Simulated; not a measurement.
# GaZr7O16, r2SCAN: a self-consistent calculation at fixed positions

Program: an electronic-structure code (development build), plane waves with its own PAW datasets. The cell is a crystal's, with a point defect. It was generated, and needn't be a real material.

## Input

Lengths are in Å, energies in eV and positions fractional. Keys for the starting density, mixing and convergence are left out.

```yaml
crystal:
  lattice:
    - [0.0, 5.08017308, 5.08017308]
    - [5.08017308, 0.0, 5.08017308]
    - [5.08017308, 5.08017308, 0.0]
  atoms:
    - { symbol: Ga, position: [0.0, 0.0, 0.0] }
    - { symbol: Zr, position: [0.0, 0.0, 0.5] }
    - { symbol: Zr, position: [0.0, 0.5, 0.0] }
    - { symbol: Zr, position: [0.0, 0.5, 0.5] }
    - { symbol: Zr, position: [0.5, 0.0, 0.0] }
    - { symbol: Zr, position: [0.5, 0.0, 0.5] }
    - { symbol: Zr, position: [0.5, 0.5, 0.0] }
    - { symbol: Zr, position: [0.5, 0.5, 0.5] }
    - { symbol: O, position: [0.125, 0.125, 0.125], spin: 0.125 }
    - { symbol: O, position: [0.125, 0.125, 0.625], spin: 0.125 }
    - { symbol: O, position: [0.125, 0.625, 0.125], spin: 0.125 }
    - { symbol: O, position: [0.125, 0.625, 0.625] }
    - { symbol: O, position: [0.625, 0.125, 0.125], spin: 0.125 }
    - { symbol: O, position: [0.625, 0.125, 0.625] }
    - { symbol: O, position: [0.625, 0.625, 0.125] }
    - { symbol: O, position: [0.625, 0.625, 0.625] }
    - { symbol: O, position: [0.375, 0.375, 0.375] }
    - { symbol: O, position: [0.375, 0.375, 0.875] }
    - { symbol: O, position: [0.375, 0.875, 0.375] }
    - { symbol: O, position: [0.375, 0.875, 0.875], spin: 0.125 }
    - { symbol: O, position: [0.875, 0.375, 0.375] }
    - { symbol: O, position: [0.875, 0.375, 0.875], spin: 0.125 }
    - { symbol: O, position: [0.875, 0.875, 0.375], spin: 0.125 }
    - { symbol: O, position: [0.875, 0.875, 0.875], spin: 0.125 }
kpoints:
  mp_grid: { grid: [3, 3, 3], shift: [0.0, 0.0, 0.0] }
magnetization:
  spin_polarized: true
scf:
  occupations: { method: fermi_dirac }
hamiltonian:
  pseudopotentials: { kind: paw }
  xc: r2scan
basis:
  ecutwfc: 500
```

## Result

- Free energy: -42290.9931 eV per cell, -1762.1247 eV per atom (its zero depends on the PAW datasets)
- Energy extrapolated to zero smearing: -42290.8955 eV per cell
- Valence electrons: 193
- k-points at the start of the run: 4
- Spin: collinear, with every site's spin moment under 0.01 μB

Electrons near each atom are the smooth valence density's integral over a sphere (radii in Å: Ga 1.40, Zr 1.40, O 0.95). The spheres may overlap, only waves up to 11 Å⁻¹ are summed, and the values aren't ionic charges.

| Atom | Electrons |
|---|---|
| Ga 1 | 11.91 |
| Zr 2 | 10.13 |
| Zr 3 | 10.13 |
| Zr 4 | 10.13 |
| Zr 5 | 10.13 |
| Zr 6 | 10.13 |
| Zr 7 | 10.13 |
| Zr 8 | 10.12 |
| O 9 | 5.78 |
| O 10 | 5.78 |
| O 11 | 5.78 |
| O 12 | 5.84 |
| O 13 | 5.78 |
| O 14 | 5.84 |
| O 15 | 5.84 |
| O 16 | 5.84 |
| O 17 | 5.84 |
| O 18 | 5.84 |
| O 19 | 5.84 |
| O 20 | 5.78 |
| O 21 | 5.84 |
| O 22 | 5.78 |
| O 23 | 5.78 |
| O 24 | 5.78 |

Long-wave Fourier components of the smooth valence density, as its integral over the cell times exp(-iG·r), in electrons:

| h k l | d, Å | Re | Im |
|---|---|---|---|
| 0 0 1 | 5.866 | 1.97 | 0.00 |
| 0 1 0 | 5.866 | 1.97 | 0.00 |
| 1 0 0 | 5.866 | 1.97 | 0.00 |
| 1 1 1 | 5.866 | 1.97 | 0.00 |
| 0 1 1 | 5.080 | 2.16 | 0.00 |
| 1 0 1 | 5.080 | 2.16 | 0.00 |
| 1 1 0 | 5.080 | 2.16 | 0.00 |
| 0 1 -1 | 3.592 | 2.74 | 0.00 |
| 1 0 -1 | 3.592 | 2.74 | 0.00 |
| 1 1 2 | 3.592 | 2.74 | 0.00 |
| 1 2 1 | 3.592 | 2.74 | 0.00 |
| 1 -1 0 | 3.592 | 2.74 | 0.00 |
| 2 1 1 | 3.592 | 2.74 | 0.00 |
| 0 1 2 | 3.063 | 3.08 | 0.00 |

This state isn't known to be the ground state.
